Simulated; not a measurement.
# Hg2In2S4, a composed functional: a self-consistent calculation at fixed positions

Program: an electronic-structure code (development build), plane waves with its own PAW datasets. The cell is a known structure type with other elements put in, at an estimated volume. It was generated, and needn't be a real material.

## Input

Lengths are in Å, energies in eV and positions fractional. Keys for the starting density, mixing and convergence are left out.

```yaml
crystal:
  lattice:
    - [-3.899301, 3.899301, 3.403111]
    - [3.899301, -3.899301, 3.403111]
    - [3.899301, 3.899301, -3.403111]
  atoms:
    - { symbol: Hg, position: [0.25, 0.25, 0.0] }
    - { symbol: Hg, position: [0.75, 0.75, 0.0] }
    - { symbol: In, position: [0.75, 0.25, 0.5] }
    - { symbol: In, position: [0.25, 0.75, 0.5] }
    - { symbol: S, position: [0.68, 0.18, 0.86] }
    - { symbol: S, position: [0.18, 0.32, 0.5] }
    - { symbol: S, position: [0.32, 0.82, 0.14] }
    - { symbol: S, position: [0.82, 0.68, 0.5] }
kpoints:
  mp_grid: { grid: [2, 2, 2], shift: [0, 0, 0] }
magnetization:
  spin_polarized: false
scf:
  occupations: { method: methfessel_paxton, width: 0.0768 }
hamiltonian:
  pseudopotentials: { kind: paw }
  xc: { preset: r2scan0, exx: 0.101 }
basis:
  ecutwfc: 500
```

## Result

The hybrid ran on the mesh above. Its free energy and density were then corrected to a 4×4×3 mesh, by adding the change that an r2SCAN run showed between the two meshes.

- Free energy: -42501.2794 eV per cell, -5312.6599 eV per atom (its zero depends on the PAW datasets)
- Valence electrons: 90
- k-points at the start of the run: 4
- Spin: not polarised

Electrons near each atom are the smooth valence density's integral over a sphere (radii in Å: Hg 1.40, In 1.40, S 1.32). The spheres may overlap, only waves up to 11 Å⁻¹ are summed, and the values aren't ionic charges.

| Atom | Electrons |
|---|---|
| Hg 1 | 18.37 |
| Hg 2 | 18.37 |
| In 3 | 11.30 |
| In 4 | 11.30 |
| S 5 | 5.15 |
| S 6 | 5.15 |
| S 7 | 5.15 |
| S 8 | 5.15 |

Long-wave Fourier components of the smooth valence density, as its integral over the cell times exp(-iG·r), in electrons:

| h k l | d, Å | Re | Im |
|---|---|---|---|
| 0 0 1 | 5.514 | 9.60 | 0.00 |
| 1 -1 0 | 5.514 | 9.60 | 0.00 |
| 1 -1 1 | 3.899 | 38.5 | 0.00 |
| 1 -1 -1 | 3.899 | 38.5 | 0.00 |
| 1 1 -1 | 3.403 | -31.2 | 0.00 |
| 0 1 1 | 3.104 | 7.81 | 0.00 |
| 0 1 -2 | 3.104 | -7.81 | 0.00 |
| 1 0 1 | 3.104 | -7.81 | 0.00 |
| 1 0 -2 | 3.104 | 7.81 | 0.00 |
| 1 -2 0 | 3.104 | -7.80 | 0.00 |
| 1 -2 1 | 3.104 | 7.80 | 0.00 |
| 2 -1 0 | 3.104 | 7.80 | 0.00 |
| 2 -1 -1 | 3.104 | -7.80 | 0.00 |
| 0 2 -1 | 2.896 | -11.6 | 0.00 |

This state isn't known to be the ground state.
